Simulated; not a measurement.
# F6CrHg, PBEsol: a self-consistent calculation at fixed positions

Program: an electronic-structure code (development build), plane waves with its own PAW datasets. The cell is a crystal's, with a point defect. It was generated, and needn't be a real material.

## Input

Lengths are in Å, energies in eV and positions fractional. Keys for the starting density, mixing and convergence are left out.

```yaml
crystal:
  lattice:
    - [5.102292, -0.034135, 0.000516]
    - [-2.580708, 4.402294, 0.001464]
    - [0.020186, -2.921637, 4.710229]
  atoms:
    - { symbol: F, position: [0.239089, 0.857766, 0.780427] }
    - { symbol: F, position: [0.922824, 0.166951, 0.773472] }
    - { symbol: F, position: [0.605184, 0.562311, 0.794959] }
    - { symbol: F, position: [0.765334, 0.135665, 0.223263] }
    - { symbol: Cr, position: [0.096117, 0.831347, 0.210012] }
    - { symbol: F, position: [0.37778, 0.447117, 0.208007] }
    - { symbol: F, position: [0.987442, 0.978346, 0.993592] }
    - { symbol: Hg, position: [0.503929, 0.03141, 0.503588] }
kpoints:
  mp_grid: { grid: [4, 5, 4], shift: [0.0, 0.5, 0.0] }
magnetization:
  spin_polarized: false
scf:
  occupations: { method: fermi_dirac }
  lower_state_search: "off"
hamiltonian:
  pseudopotentials: { kind: paw }
  xc: pbesol
basis:
  ecutwfc: 420
```

## Result

- Free energy: -21803.0264 eV per cell, -2725.3783 eV per atom (its zero depends on the PAW datasets)
- Energy extrapolated to zero smearing: -21802.8161 eV per cell
- Valence electrons: 76
- k-points at the start of the run: 42
- Spin: not polarised

Electrons near each atom are the smooth valence density's integral over a sphere (radii in Å: F 0.96, Cr 1.40, Hg 1.40). The spheres may overlap, only waves up to 11 Å⁻¹ are summed, and the values aren't ionic charges.

| Atom | Electrons |
|---|---|
| F 1 | 6.57 |
| F 2 | 6.58 |
| F 3 | 6.57 |
| F 4 | 6.60 |
| Cr 5 | 13.37 |
| F 6 | 6.54 |
| F 7 | 6.56 |
| Hg 8 | 18.82 |

Long-wave Fourier components of the smooth valence density, as its integral over the cell times exp(-iG·r), in electrons:

| h k l | d, Å | Re | Im |
|---|---|---|---|
| 0 0 1 | 4.711 | -0.41 | -4.10 |
| 1 -1 0 | 4.233 | -7.08 | -6.33 |
| 1 0 0 | 4.188 | -3.29 | -3.15 |
| 0 1 -1 | 4.187 | -9.82 | 7.25 |
| 1 -1 1 | 3.757 | 17.7 | 1.82 |
| 0 1 0 | 3.727 | 24.3 | 2.28 |
| 1 0 -1 | 3.725 | 25.0 | 2.43 |
| 1 -1 -1 | 2.764 | 20.5 | -0.54 |
| 1 0 1 | 2.752 | 13.3 | -3.64 |
| 0 1 -2 | 2.750 | 11.8 | -2.86 |
| 1 -2 1 | 2.551 | 1.17 | 5.64 |
| 2 -1 0 | 2.551 | -4.29 | -0.38 |
| 1 1 -1 | 2.522 | 0.43 | 2.26 |
| 1 -1 2 | 2.384 | -7.19 | 0.46 |

This state isn't known to be the ground state.
